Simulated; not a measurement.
# Ni4, a composed functional: a self-consistent calculation at fixed positions

Program: an electronic-structure code (development build), plane waves with its own PAW datasets. The cell is a known structure type with other elements put in, at an estimated volume. It was generated, and needn't be a real material.

## Input

Lengths are in Å, energies in eV and positions fractional. Keys for the starting density, mixing and convergence are left out.

```yaml
crystal:
  lattice:
    - [6.106243, 0.0, 0.0]
    - [0.0, 6.106243, 0.0]
    - [0.0, 0.0, 6.106243]
  atoms:
    - { symbol: Ni, position: [0.03, 0.03, 0.03] }
    - { symbol: Ni, position: [0.47, 0.97, 0.53] }
    - { symbol: Ni, position: [0.53, 0.47, 0.97] }
    - { symbol: Ni, position: [0.97, 0.53, 0.47] }
kpoints:
  mp_grid: { grid: [3, 3, 3], shift: [0.5, 0.5, 0.5] }
magnetization:
  spin_polarized: false
scf:
  occupations: { method: fermi_dirac, width: 0.0698 }
  lower_state_search: "off"
hamiltonian:
  pseudopotentials: { kind: paw }
  xc: { exchange: r2scan, correlation: pbesol }
basis:
  ecutwfc: 500
```

## Result

- Free energy: -23379.1703 eV per cell, -5844.7926 eV per atom (its zero depends on the PAW datasets)
- Energy extrapolated to zero smearing: -23378.9136 eV per cell
- Valence electrons: 72
- k-points at the start of the run: 4
- Spin: not polarised

Electrons near each atom are the smooth valence density's integral over a sphere (radii in Å: Ni 1.38). The spheres may overlap, only waves up to 11 Å⁻¹ are summed, and the values aren't ionic charges.

| Atom | Electrons |
|---|---|
| Ni 1 | 16.75 |
| Ni 2 | 16.75 |
| Ni 3 | 16.75 |
| Ni 4 | 16.75 |

Long-wave Fourier components of the smooth valence density, as its integral over the cell times exp(-iG·r), in electrons:

| h k l | d, Å | Re | Im |
|---|---|---|---|
| 0 1 1 | 4.318 | 0.00 | -11.4 |
| 0 1 -1 | 4.318 | 0.00 | -11.4 |
| 1 0 1 | 4.318 | 0.00 | -11.4 |
| 1 0 -1 | 4.318 | 0.00 | 11.4 |
| 1 1 0 | 4.318 | 0.00 | -11.4 |
| 1 -1 0 | 4.318 | 0.00 | -11.4 |
| 1 1 1 | 3.525 | 55.0 | 0.38 |
| 1 1 -1 | 3.525 | 55.0 | -0.38 |
| 1 -1 1 | 3.525 | 55.0 | -0.38 |
| 1 -1 -1 | 3.525 | 55.0 | 0.38 |
| 0 0 2 | 3.053 | 51.0 | 0.00 |
| 0 2 0 | 3.053 | 51.0 | 0.00 |
| 2 0 0 | 3.053 | 51.0 | 0.00 |
| 0 1 2 | 2.731 | 0.00 | -18.9 |

This state isn't known to be the ground state.
